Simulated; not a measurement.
# Ag2O4Cu2, r2SCAN: a self-consistent calculation at fixed positions

Program: an electronic-structure code (development build), plane waves with its own PAW datasets. The cell matches entry 3000420 of the Crystallography Open Database, at 1.040 times its volume per atom.

## Input

Lengths are in Å, energies in eV and positions fractional. Keys for the starting density, mixing and convergence are left out.

```yaml
crystal:
  lattice:
    - [1.53980883, 0.88900641, 6.27928479]
    - [-3.07961767, 1.77801282, 12.55856959]
    - [0.0, -1.77802295, 6.27928479]
  atoms:
    - { symbol: Ag, position: [0.0, 0.0, 0.0] }
    - { symbol: Ag, position: [0.0, 0.5, 0.0] }
    - { symbol: O, position: [0.1112, 0.0556, 0.1112] }
    - { symbol: O, position: [0.1112, 0.5556, 0.1112] }
    - { symbol: O, position: [0.8888, 0.4444, 0.8888] }
    - { symbol: O, position: [0.8888, 0.9444, 0.8888] }
    - { symbol: Cu, position: [0.5, 0.25, 0.5] }
    - { symbol: Cu, position: [0.5, 0.75, 0.5] }
kpoints:
  mp_grid: { grid: [7, 4, 7], shift: [0.0, 0.0, 0.0] }
magnetization:
  spin_polarized: true
scf:
  occupations: { method: fermi_dirac }
hamiltonian:
  pseudopotentials: { kind: paw }
  xc: r2scan
basis:
  ecutwfc: 500
```

## Result

- Free energy: -30737.9784 eV per cell, -3842.2473 eV per atom (its zero depends on the PAW datasets)
- Energy extrapolated to zero smearing: -30737.9569 eV per cell
- Valence electrons: 100
- k-points at the start of the run: 60
- Spin: collinear
- Total spin moment of the cell: about 3.8 μB

Electrons near each atom are the smooth valence density's integral over a sphere (radii in Å: Ag 1.40, O 0.95, Cu 1.40). The spheres may overlap, only waves up to 11 Å⁻¹ are summed, and the values aren't ionic charges. The spin moments are the program's own, from other spheres that don't overlap.

| Atom | Electrons | Spin moment, μB |
|---|---|---|
| Ag 1 | 18.09 | 0.06 |
| Ag 2 | 18.09 | 0.06 |
| O 3 | 5.61 | 0.45 |
| O 4 | 5.61 | 0.45 |
| O 5 | 5.61 | 0.45 |
| O 6 | 5.61 | 0.45 |
| Cu 7 | 18.79 | 0.93 |
| Cu 8 | 18.79 | 0.93 |

Long-wave Fourier components of the smooth valence density, as the integral over the cell of the density times exp(-iG·r), in electrons:

| h k l | d, Å | Re | Im |
|---|---|---|---|
| 1 2 1 | 6.279 | -12.4 | 0.00 |
| 2 4 2 | 3.140 | 46.2 | 0.00 |
| 1 0 0 | 2.641 | 8.10 | 0.00 |
| 0 0 1 | 2.641 | 8.10 | 0.00 |
| 0 2 0 | 2.641 | 8.10 | 0.00 |
| 0 2 1 | 2.566 | 51.5 | 0.00 |
| 1 2 0 | 2.566 | 51.5 | 0.00 |
| 1 0 1 | 2.566 | 51.5 | 0.00 |
| 2 2 1 | 2.321 | 31.8 | 0.00 |
| 1 2 2 | 2.321 | 31.8 | 0.00 |
| 1 4 1 | 2.321 | 31.8 | 0.00 |
| 1 4 2 | 2.177 | -17.8 | 0.00 |
| 2 4 1 | 2.177 | -17.8 | 0.00 |
| 2 2 2 | 2.177 | -17.8 | 0.00 |

This state isn't known to be the ground state.
